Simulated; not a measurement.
# Se4In2Zn, PBEsol: a self-consistent calculation at fixed positions

Program: an electronic-structure code (development build), plane waves with its own PAW datasets. The cell matches entry 1537376 of the Crystallography Open Database, at 0.977 times its volume per atom.

## Input

Lengths are in Å, energies in eV and positions fractional. Keys for the starting density, mixing and convergence are left out.

```yaml
crystal:
  lattice:
    - [0.0, 5.665869, 0.0]
    - [5.665869, 0.0, 0.0]
    - [2.832934, 2.832934, -5.664877]
  atoms:
    - { symbol: Se, position: [0.35, 0.39, 0.74] }
    - { symbol: Se, position: [0.61, 0.09, 0.26] }
    - { symbol: Se, position: [0.91, 0.87, 0.74] }
    - { symbol: Se, position: [0.13, 0.65, 0.26] }
    - { symbol: In, position: [0.75, 0.25, 0.5] }
    - { symbol: Zn, position: [0.0, 0.0, 0.0] }
    - { symbol: In, position: [0.5, 0.5, 0.0] }
kpoints:
  mp_grid: { grid: [4, 4, 3], shift: [0.5, 0.5, 0.0] }
magnetization:
  spin_polarized: false
scf:
  occupations: { method: fermi_dirac }
  lower_state_search: "off"
hamiltonian:
  pseudopotentials: { kind: paw }
  xc: pbesol
basis:
  ecutwfc: 420
```

## Result

- Free energy: -36032.4031 eV per cell, -5147.4862 eV per atom (its zero depends on the PAW datasets)
- Energy extrapolated to zero smearing: -36032.4030 eV per cell
- Valence electrons: 102
- k-points at the start of the run: 24
- Spin: not polarised

Electrons near each atom are the smooth valence density's integral over a sphere (radii in Å: Se 1.40, In 1.40, Zn 1.40). The spheres may overlap, only waves up to 11 Å⁻¹ are summed, and the values aren't ionic charges.

| Atom | Electrons |
|---|---|
| Se 1 | 15.08 |
| Se 2 | 15.08 |
| Se 3 | 15.08 |
| Se 4 | 15.08 |
| In 5 | 11.57 |
| Zn 6 | 11.42 |
| In 7 | 11.56 |

Long-wave Fourier components of the smooth valence density, as its integral over the cell times exp(-iG·r), in electrons:

| h k l | d, Å | Re | Im |
|---|---|---|---|
| 0 0 1 | 5.665 | 7.03 | 0.00 |
| 0 1 0 | 5.067 | 2.34 | -5.27 |
| 0 1 1 | 5.067 | 2.34 | 5.27 |
| 1 0 0 | 5.067 | 2.34 | 5.27 |
| 1 0 1 | 5.067 | 2.34 | -5.27 |
| 1 -1 0 | 4.006 | 8.87 | 0.00 |
| 1 1 1 | 4.006 | 8.87 | 0.00 |
| 1 -1 1 | 3.271 | 25.0 | 45.0 |
| 1 -1 -1 | 3.271 | 25.0 | -45.0 |
| 1 1 0 | 3.271 | 25.0 | 45.0 |
| 1 1 2 | 3.271 | 25.0 | -45.0 |
| 0 1 2 | 3.143 | -1.32 | -11.3 |
| 0 1 -1 | 3.143 | -1.32 | 11.3 |
| 1 0 2 | 3.143 | -1.32 | 11.3 |

This state isn't known to be the ground state.
